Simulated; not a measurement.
# LaGaAl2Re2, r2SCAN: a self-consistent calculation at fixed positions

Program: an electronic-structure code (development build), plane waves with its own PAW datasets. The cell is a known structure type with other elements put in, then strained and with its atoms displaced. It was generated, and needn't be a real material.

## Input

Lengths are in Å, energies in eV and positions fractional. Keys for the starting density, mixing and convergence are left out.

```yaml
crystal:
  lattice:
    - [4.434985, 0.014078, -0.044544]
    - [0.014078, 4.354768, -0.016367]
    - [-0.059892, -0.022006, 5.972183]
  atoms:
    - { symbol: La, position: [0.010258, 0.008242, 0.501111] }
    - { symbol: Ga, position: [0.99367, 0.987754, 0.987376] }
    - { symbol: Al, position: [0.499886, 0.504893, 0.255937] }
    - { symbol: Al, position: [0.497557, 0.497825, 0.752606] }
    - { symbol: Re, position: [0.00681, 0.497941, 0.996704] }
    - { symbol: Re, position: [0.51819, 0.018731, 0.008771] }
kpoints:
  mp_grid: { grid: [4, 4, 3], shift: [0.0, 0.0, 0.5] }
magnetization:
  spin_polarized: false
scf:
  occupations: { method: gaussian, width: 0.1336 }
  lower_state_search: "off"
hamiltonian:
  pseudopotentials: { kind: paw }
  xc: r2scan
basis:
  ecutwfc: 500
```

## Result

- Free energy: -32895.6182 eV per cell, -5482.6030 eV per atom (its zero depends on the PAW datasets)
- Energy extrapolated to zero smearing: -32895.5945 eV per cell
- Valence electrons: 60
- k-points at the start of the run: 26
- Spin: not polarised

Electrons near each atom are the smooth valence density's integral over a sphere (radii in Å: La 1.40, Ga 1.40, Al 1.40, Re 1.40). The spheres may overlap, only waves up to 11 Å⁻¹ are summed, and the values aren't ionic charges.

| Atom | Electrons |
|---|---|
| La 1 | 8.15 |
| Ga 2 | 13.95 |
| Al 3 | 2.26 |
| Al 4 | 2.27 |
| Re 5 | 14.03 |
| Re 6 | 13.99 |

Long-wave Fourier components of the smooth valence density, as its integral over the cell times exp(-iG·r), in electrons:

| h k l | d, Å | Re | Im |
|---|---|---|---|
| 0 0 1 | 5.971 | 29.0 | 0.54 |
| 1 0 0 | 4.434 | 14.5 | 0.78 |
| 0 1 0 | 4.355 | 14.2 | -0.95 |
| 1 0 -1 | 3.595 | 4.78 | -0.14 |
| 0 1 -1 | 3.531 | 4.78 | -0.32 |
| 1 0 1 | 3.526 | 4.95 | 2.98 |
| 0 1 1 | 3.506 | 4.64 | -0.17 |
| 1 1 0 | 3.117 | -2.35 | 2.90 |
| 1 -1 0 | 3.097 | -2.49 | 0.07 |
| 0 0 2 | 2.986 | 28.2 | 0.88 |
| 1 1 -1 | 2.785 | -9.67 | 2.46 |
| 1 -1 -1 | 2.759 | -9.67 | -0.85 |
| 1 1 1 | 2.741 | -9.33 | 4.29 |
| 1 -1 1 | 2.740 | -9.46 | 1.06 |

This state isn't known to be the ground state.
